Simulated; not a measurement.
# O6Cl2Rb6C2, a composed functional: a self-consistent calculation at fixed positions

Program: an electronic-structure code (development build), plane waves with its own PAW datasets. The cell is a known structure type with other elements put in, then strained and with its atoms displaced. It was generated, and needn't be a real material.

## Input

Lengths are in Å, energies in eV and positions fractional. Keys for the starting density, mixing and convergence are left out.

```yaml
crystal:
  lattice:
    - [4.143509, 2.083025, 5.887551]
    - [-3.721877, 2.086887, 5.604161]
    - [0.21416, -4.662334, 5.935936]
  atoms:
    - { symbol: O, position: [0.91441, 0.75263, 0.584633] }
    - { symbol: O, position: [0.581495, 0.91748, 0.748377] }
    - { symbol: O, position: [0.745672, 0.585639, 0.915477] }
    - { symbol: O, position: [0.078861, 0.249718, 0.418719] }
    - { symbol: O, position: [0.418006, 0.081543, 0.250706] }
    - { symbol: O, position: [0.248147, 0.419493, 0.083525] }
    - { symbol: Cl, position: [0.998495, 0.998396, 0.005497] }
    - { symbol: Cl, position: [0.493187, 0.501956, 0.500359] }
    - { symbol: Rb, position: [0.316347, 0.748916, 0.184407] }
    - { symbol: Rb, position: [0.182499, 0.315013, 0.754903] }
    - { symbol: Rb, position: [0.747452, 0.179805, 0.318362] }
    - { symbol: Rb, position: [0.676843, 0.252678, 0.815787] }
    - { symbol: Rb, position: [0.817143, 0.681384, 0.250501] }
    - { symbol: Rb, position: [0.247027, 0.822626, 0.67932] }
    - { symbol: C, position: [0.749878, 0.75315, 0.745893] }
    - { symbol: C, position: [0.24638, 0.249414, 0.247837] }
kpoints:
  mp_grid: { grid: [3, 3, 3], shift: [0.5, 0.0, 0.5] }
magnetization:
  spin_polarized: false
scf:
  occupations: { method: fermi_dirac }
  lower_state_search: "off"
hamiltonian:
  pseudopotentials: { kind: paw }
  xc: { exchange: rpbe, correlation: none }
basis:
  ecutwfc: 420
```

## Result

- Free energy: -25346.4813 eV per cell, -1584.1551 eV per atom (its zero depends on the PAW datasets)
- Energy extrapolated to zero smearing: -25346.4813 eV per cell
- Valence electrons: 112
- k-points at the start of the run: 14
- Spin: not polarised

Electrons near each atom are the smooth valence density's integral over a sphere (radii in Å: O 0.95, Cl 1.28, Rb 1.40, C 1.06). The spheres may overlap, only waves up to 11 Å⁻¹ are summed, and the values aren't ionic charges.

| Atom | Electrons |
|---|---|
| O 1 | 5.96 |
| O 2 | 5.92 |
| O 3 | 5.90 |
| O 4 | 5.89 |
| O 5 | 5.87 |
| O 6 | 5.91 |
| Cl 7 | 6.50 |
| Cl 8 | 6.50 |
| Rb 9 | 7.53 |
| Rb 10 | 7.58 |
| Rb 11 | 7.57 |
| Rb 12 | 7.52 |
| Rb 13 | 7.58 |
| Rb 14 | 7.57 |
| C 15 | 5.83 |
| C 16 | 5.58 |

Long-wave Fourier components of the smooth valence density, as its integral over the cell times exp(-iG·r), in electrons:

| h k l | d, Å | Re | Im |
|---|---|---|---|
| 0 0 1 | 6.406 | -0.28 | -0.11 |
| 1 0 0 | 6.398 | -0.22 | -0.12 |
| 0 1 0 | 6.128 | 0.43 | 0.22 |
| 1 1 1 | 5.791 | -0.19 | -0.28 |
| 1 0 1 | 5.596 | -5.78 | -0.54 |
| 0 1 1 | 5.263 | -6.15 | -0.20 |
| 1 1 0 | 5.185 | -5.96 | 0.24 |
| 1 -1 0 | 3.925 | 7.08 | 0.11 |
| 1 0 -1 | 3.903 | 6.82 | 0.20 |
| 0 1 -1 | 3.896 | 6.16 | -0.18 |
| 1 1 2 | 3.748 | 26.2 | -0.40 |
| 2 1 1 | 3.717 | 25.7 | 0.95 |
| 1 2 1 | 3.514 | 25.2 | 0.05 |
| 1 -1 1 | 3.384 | 0.81 | 0.38 |

This state isn't known to be the ground state.
